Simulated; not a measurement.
# Eu2H8Al2, RPBE: a self-consistent calculation at fixed positions

Program: an electronic-structure code (development build), plane waves with its own PAW datasets. The cell is a known structure type with other elements put in, at an estimated volume. It was generated, and needn't be a real material.

## Input

Lengths are in Å, energies in eV and positions fractional. Keys for the starting density, mixing and convergence are left out.

```yaml
crystal:
  lattice:
    - [0.0, 5.36493, 0.0]
    - [5.36493, 0.0, 0.0]
    - [2.682465, 2.682465, -6.240847]
  atoms:
    - { symbol: Eu, position: [0.375, 0.125, 0.75] }
    - { symbol: Eu, position: [0.625, 0.875, 0.25] }
    - { symbol: H, position: [0.8952, 0.7999, 0.9182] }
    - { symbol: H, position: [0.2999, 0.1866, 0.4182] }
    - { symbol: H, position: [0.6866, 0.2819, 0.9182] }
    - { symbol: H, position: [0.7819, 0.3952, 0.4182] }
    - { symbol: H, position: [0.1048, 0.2001, 0.0818] }
    - { symbol: H, position: [0.7001, 0.8134, 0.5818] }
    - { symbol: H, position: [0.3134, 0.7181, 0.0818] }
    - { symbol: H, position: [0.2181, 0.6048, 0.5818] }
    - { symbol: Al, position: [0.875, 0.625, 0.75] }
    - { symbol: Al, position: [0.125, 0.375, 0.25] }
kpoints:
  mp_grid: { grid: [4, 4, 3], shift: [0.0, 0.0, 0.5] }
magnetization:
  spin_polarized: false
scf:
  occupations: { method: fermi_dirac, width: 0.0321 }
  lower_state_search: "off"
hamiltonian:
  pseudopotentials: { kind: paw }
  xc: rpbe
basis:
  ecutwfc: 420
```

## Result

- Free energy: -18749.2359 eV per cell, -1562.4363 eV per atom (its zero depends on the PAW datasets)
- Energy extrapolated to zero smearing: -18749.1658 eV per cell
- Valence electrons: 48
- k-points at the start of the run: 26
- Spin: not polarised

Electrons near each atom are the smooth valence density's integral over a sphere (radii in Å: Eu 1.40, H 0.66, Al 1.40). The spheres may overlap, only waves up to 11 Å⁻¹ are summed, and the values aren't ionic charges.

| Atom | Electrons |
|---|---|
| Eu 1 | 14.71 |
| Eu 2 | 14.71 |
| H 3 | 0.64 |
| H 4 | 0.64 |
| H 5 | 0.64 |
| H 6 | 0.64 |
| H 7 | 0.64 |
| H 8 | 0.64 |
| H 9 | 0.64 |
| H 10 | 0.64 |
| Al 11 | 1.95 |
| Al 12 | 1.95 |

Long-wave Fourier components of the smooth valence density, as its integral over the cell times exp(-iG·r), in electrons:

| h k l | d, Å | Re | Im |
|---|---|---|---|
| 0 1 0 | 4.929 | 16.0 | 0.00 |
| 1 0 0 | 4.929 | -16.0 | 0.00 |
| 0 1 1 | 4.929 | 16.0 | 0.00 |
| 1 0 1 | 4.929 | 16.0 | 0.00 |
| 0 1 -1 | 3.288 | -11.9 | 0.00 |
| 1 0 -1 | 3.288 | -11.9 | 0.00 |
| 0 1 2 | 3.288 | -11.9 | 0.00 |
| 1 0 2 | 3.288 | 11.9 | 0.00 |
| 1 1 0 | 3.242 | -21.7 | 0.00 |
| 1 1 2 | 3.242 | 21.7 | 0.00 |
| 1 -1 1 | 3.242 | 21.7 | 0.00 |
| 1 -1 -1 | 3.242 | -21.7 | 0.00 |
| 0 0 2 | 3.120 | -17.8 | 0.00 |
| 0 2 1 | 2.683 | 16.0 | 0.00 |

A later search on this cell and these settings reached a state 4.3 meV per atom lower, so the state above isn't the ground state.
